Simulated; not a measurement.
# Cu2Zr4, PBE: a self-consistent calculation at fixed positions

Program: an electronic-structure code (development build), plane waves with its own PAW datasets. The cell is strained, with displaced atoms. It was generated, and needn't be a real material.

## Input

Lengths are in Å, energies in eV and positions fractional. Keys for the starting density, mixing and convergence are left out.

```yaml
crystal:
  lattice:
    - [-1.604923, 1.695349, 5.736017]
    - [3.28591, 0.00748, 0.01975]
    - [0.01496, 6.602454, 0.055837]
  atoms:
    - { symbol: Cu, position: [0.995104, 0.937296, 0.017087] }
    - { symbol: Cu, position: [0.99136, 0.035808, 0.50467] }
    - { symbol: Zr, position: [0.615582, 0.265003, 0.341365] }
    - { symbol: Zr, position: [0.710677, 0.420315, 0.824197] }
    - { symbol: Zr, position: [0.299149, 0.607403, 0.18498] }
    - { symbol: Zr, position: [0.313904, 0.643264, 0.681462] }
kpoints:
  mp_grid: { grid: [3, 6, 3], shift: [0.5, 0.5, 0.5] }
magnetization:
  spin_polarized: false
scf:
  occupations: { method: fermi_dirac, width: 0.0951 }
  lower_state_search: "off"
hamiltonian:
  pseudopotentials: { kind: paw }
  xc: pbe
basis:
  ecutwfc: 420
```

## Result

- Free energy: -29985.6186 eV per cell, -4997.6031 eV per atom (its zero depends on the PAW datasets)
- Energy extrapolated to zero smearing: -29985.5435 eV per cell
- Valence electrons: 86
- k-points at the start of the run: 27
- Spin: not polarised

Electrons near each atom are the smooth valence density's integral over a sphere (radii in Å: Cu 1.40, Zr 1.40). The spheres may overlap, only waves up to 11 Å⁻¹ are summed, and the values aren't ionic charges.

| Atom | Electrons |
|---|---|
| Cu 1 | 18.47 |
| Cu 2 | 18.47 |
| Zr 3 | 10.09 |
| Zr 4 | 9.96 |
| Zr 5 | 10.03 |
| Zr 6 | 10.04 |

Long-wave Fourier components of the smooth valence density, as its integral over the cell times exp(-iG·r), in electrons:

| h k l | d, Å | Re | Im |
|---|---|---|---|
| 0 0 1 | 6.316 | -1.25 | -0.95 |
| 1 0 0 | 5.731 | 18.6 | -0.84 |
| 1 0 1 | 5.038 | -0.12 | 2.04 |
| 1 0 -1 | 3.736 | 4.99 | -1.01 |
| 1 0 2 | 3.186 | 18.0 | -2.53 |
| 0 1 0 | 3.168 | 13.5 | 1.98 |
| 0 0 2 | 3.158 | 14.9 | -2.65 |
| 1 -1 0 | 3.149 | 17.8 | -0.96 |
| 2 0 1 | 2.954 | -5.87 | -4.79 |
| 0 1 1 | 2.929 | -5.46 | 6.01 |
| 1 -1 1 | 2.911 | 1.76 | -9.09 |
| 2 0 0 | 2.865 | 15.9 | 1.53 |
| 0 1 -1 | 2.744 | -0.67 | 13.6 |
| 1 -1 -1 | 2.733 | 0.36 | -8.60 |

This state isn't known to be the ground state.
